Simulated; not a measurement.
# RbLu2O4, r2SCAN: a self-consistent calculation at fixed positions

Program: an electronic-structure code (development build), plane waves with its own PAW datasets. The cell is a crystal's, with a point defect. It was generated, and needn't be a real material.

## Input

Lengths are in Å, energies in eV and positions fractional. Keys for the starting density, mixing and convergence are left out.

```yaml
crystal:
  lattice:
    - [4.832099, 3.09309, 0.13571]
    - [-1.640003, 3.143845, -0.058451]
    - [1.792963, 1.009548, 6.186247]
  atoms:
    - { symbol: Rb, position: [0.507969, 0.474308, 0.98849] }
    - { symbol: Lu, position: [0.009787, 0.521239, 0.493276] }
    - { symbol: Lu, position: [0.503735, 0.984953, 0.493051] }
    - { symbol: O, position: [0.254724, 0.483302, 0.682071] }
    - { symbol: O, position: [0.768051, 0.016261, 0.670633] }
    - { symbol: O, position: [0.248972, 0.988398, 0.310428] }
    - { symbol: O, position: [0.712277, 0.495344, 0.336981] }
kpoints:
  mp_grid: { grid: [4, 5, 3], shift: [0.0, 0.0, 0.0] }
magnetization:
  spin_polarized: false
scf:
  occupations: { method: fermi_dirac }
  lower_state_search: "off"
hamiltonian:
  pseudopotentials: { kind: paw }
  xc: r2scan
basis:
  ecutwfc: 500
```

## Result

- Free energy: -35048.9111 eV per cell, -5006.9873 eV per atom (its zero depends on the PAW datasets)
- Energy extrapolated to zero smearing: -35048.8125 eV per cell
- Valence electrons: 83
- k-points at the start of the run: 31
- Spin: not polarised

Electrons near each atom are the smooth valence density's integral over a sphere (radii in Å: Rb 1.40, Lu 1.40, O 0.95). The spheres may overlap, only waves up to 11 Å⁻¹ are summed, and the values aren't ionic charges.

| Atom | Electrons |
|---|---|
| Rb 1 | 7.55 |
| Lu 2 | 23.04 |
| Lu 3 | 23.18 |
| O 4 | 5.64 |
| O 5 | 5.69 |
| O 6 | 5.69 |
| O 7 | 5.70 |

Long-wave Fourier components of the smooth valence density, as its integral over the cell times exp(-iG·r), in electrons:

| h k l | d, Å | Re | Im |
|---|---|---|---|
| 0 0 1 | 6.133 | -47.5 | -1.35 |
| 1 0 0 | 5.378 | -7.61 | -0.68 |
| 1 0 1 | 4.963 | -6.39 | 1.10 |
| 0 1 0 | 3.530 | -4.87 | 2.62 |
| 1 0 -1 | 3.498 | -4.12 | -1.05 |
| 1 0 2 | 3.166 | -4.53 | -0.58 |
| 0 1 -1 | 3.110 | -5.32 | -3.51 |
| 1 1 0 | 3.090 | -28.0 | 2.65 |
| 0 0 2 | 3.066 | 28.0 | 3.54 |
| 0 1 1 | 3.011 | -2.57 | -5.01 |
| 1 1 1 | 2.958 | 20.8 | -0.75 |
| 2 0 1 | 2.843 | -24.6 | 1.46 |
| 1 -1 0 | 2.830 | -27.9 | -0.01 |
| 1 -1 1 | 2.801 | 20.6 | 0.17 |

This state isn't known to be the ground state.
